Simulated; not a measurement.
# Cu2S2, PBE: a self-consistent calculation at fixed positions

Program: an electronic-structure code (development build), plane waves with its own PAW datasets. The cell is a known structure type with other elements put in, at an estimated volume. It was generated, and needn't be a real material.

## Input

Lengths are in Å, energies in eV and positions fractional. Keys for the starting density, mixing and convergence are left out.

```yaml
crystal:
  lattice:
    - [4.94750474, 2.47375237, 2.47375237]
    - [2.47375237, 4.94750474, 2.47375237]
    - [2.47375237, 2.47375237, 4.94750474]
  atoms:
    - { symbol: Cu, position: [0.0, 0.0, 0.0], spin: 1.0 }
    - { symbol: Cu, position: [0.5, 0.5, 0.5], spin: 1.0 }
    - { symbol: S, position: [0.25, 0.25, 0.25] }
    - { symbol: S, position: [0.75, 0.75, 0.75] }
kpoints:
  mp_grid: { grid: [6, 6, 6], shift: [0.0, 0.0, 0.0] }
magnetization:
  spin_polarized: true
scf:
  occupations: { method: gaussian, width: 0.014 }
hamiltonian:
  pseudopotentials: { kind: paw }
  xc: pbe
basis:
  ecutwfc: 420
```

## Result

- Free energy: -15054.7294 eV per cell, -3763.6824 eV per atom (its zero depends on the PAW datasets)
- Energy extrapolated to zero smearing: -15054.7292 eV per cell
- Valence electrons: 50
- k-points at the start of the run: 32
- Spin: collinear
- Total spin moment of the cell: about 0.1 μB

Electrons near each atom are the smooth valence density's integral over a sphere (radii in Å: Cu 1.40, S 1.32). The spheres may overlap, only waves up to 11 Å⁻¹ are summed, and the values aren't ionic charges. The spin moments are the program's own, from other spheres that don't overlap.

| Atom | Electrons | Spin moment, μB |
|---|---|---|
| Cu 1 | 18.54 | 0.03 |
| Cu 2 | 18.54 | 0.03 |
| S 3 | 5.32 | 0.03 |
| S 4 | 5.32 | 0.03 |

Long-wave Fourier components of the smooth valence density, as its integral over the cell times exp(-iG·r), in electrons:

| h k l | d, Å | Re | Im |
|---|---|---|---|
| 0 1 1 | 2.856 | 23.6 | 0.00 |
| 1 0 1 | 2.856 | 23.6 | 0.00 |
| 1 1 0 | 2.856 | 23.6 | 0.00 |
| 2 2 2 | 2.856 | 23.6 | 0.00 |
| 2 1 1 | 2.474 | 29.7 | 0.00 |
| 1 1 2 | 2.474 | 29.7 | 0.00 |
| 1 2 1 | 2.474 | 29.7 | 0.00 |
| 0 1 -1 | 1.749 | 21.0 | 0.00 |
| 1 0 -1 | 1.749 | 21.0 | 0.00 |
| 1 -1 0 | 1.749 | 21.0 | 0.00 |
| 3 2 3 | 1.749 | 21.0 | 0.00 |
| 3 3 2 | 1.749 | 21.0 | 0.00 |
| 2 3 3 | 1.749 | 21.0 | 0.00 |
| 0 0 2 | 1.492 | 17.2 | 0.00 |

This state isn't known to be the ground state.
